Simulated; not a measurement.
# La2In2S4C2, Hartree-Fock: a self-consistent calculation at fixed positions

Program: an electronic-structure code (development build), plane waves with its own PAW datasets. The cell is a known structure type with other elements put in, at an estimated volume. It was generated, and needn't be a real material.

## Input

Lengths are in Å, energies in eV and positions fractional. Keys for the starting density, mixing and convergence are left out.

```yaml
crystal:
  lattice:
    - [4.119362, 0.0, 0.0]
    - [0.0, 4.13112, 0.0]
    - [0.0, 0.0, 12.848653]
  atoms:
    - { symbol: La, position: [0.25, 0.25, 0.09813] }
    - { symbol: La, position: [0.75, 0.75, 0.90187] }
    - { symbol: In, position: [0.25, 0.25, 0.60748] }
    - { symbol: In, position: [0.75, 0.75, 0.39252] }
    - { symbol: S, position: [0.25, 0.25, 0.4112] }
    - { symbol: S, position: [0.75, 0.75, 0.5888] }
    - { symbol: S, position: [0.25, 0.25, 0.7907] }
    - { symbol: S, position: [0.75, 0.75, 0.2093] }
    - { symbol: C, position: [0.75, 0.25, 0.0] }
    - { symbol: C, position: [0.25, 0.75, 0.0] }
kpoints:
  mp_grid: { grid: [3, 3, 1], shift: [0, 0, 0] }
magnetization:
  spin_polarized: false
scf:
  occupations: { method: fermi_dirac }
hamiltonian:
  pseudopotentials: { kind: paw }
  xc: hf
basis:
  ecutwfc: 420
```

## Result

The hybrid ran on the mesh above. Its free energy and density were then corrected to a 5×4×2 mesh, by adding the change that a PBE run showed between the two meshes.

- Free energy: -27480.0118 eV per cell, -2748.0012 eV per atom (its zero depends on the PAW datasets)
- Valence electrons: 80
- k-points at the start of the run: 4
- Spin: not polarised

Electrons near each atom are the smooth valence density's integral over a sphere (radii in Å: La 1.40, In 1.40, S 1.32, C 1.06). The spheres may overlap, only waves up to 11 Å⁻¹ are summed, and the values aren't ionic charges.

| Atom | Electrons |
|---|---|
| La 1 | 8.23 |
| La 2 | 8.23 |
| In 3 | 11.23 |
| In 4 | 11.23 |
| S 5 | 5.39 |
| S 6 | 5.39 |
| S 7 | 5.43 |
| S 8 | 5.43 |
| C 9 | 3.58 |
| C 10 | 3.58 |

Long-wave Fourier components of the smooth valence density, as its integral over the cell times exp(-iG·r), in electrons:

| h k l | d, Å | Re | Im |
|---|---|---|---|
| 0 0 1 | 12.849 | -1.71 | 0.00 |
| 0 0 2 | 6.424 | 13.1 | 0.00 |
| 0 0 3 | 4.283 | 6.10 | 0.00 |
| 0 1 1 | 3.933 | 8.18 | 0.00 |
| 0 1 -1 | 3.933 | -8.18 | 0.00 |
| 1 0 1 | 3.923 | 8.18 | 0.00 |
| 1 0 -1 | 3.923 | -8.18 | 0.00 |
| 0 1 2 | 3.475 | -16.3 | 0.00 |
| 0 1 -2 | 3.475 | 16.3 | 0.00 |
| 1 0 2 | 3.468 | -16.3 | 0.00 |
| 1 0 -2 | 3.468 | 16.3 | 0.00 |
| 0 0 4 | 3.212 | -16.5 | 0.00 |
| 0 1 3 | 2.973 | -3.41 | 0.00 |
| 0 1 -3 | 2.973 | 3.41 | 0.00 |

This state isn't known to be the ground state.
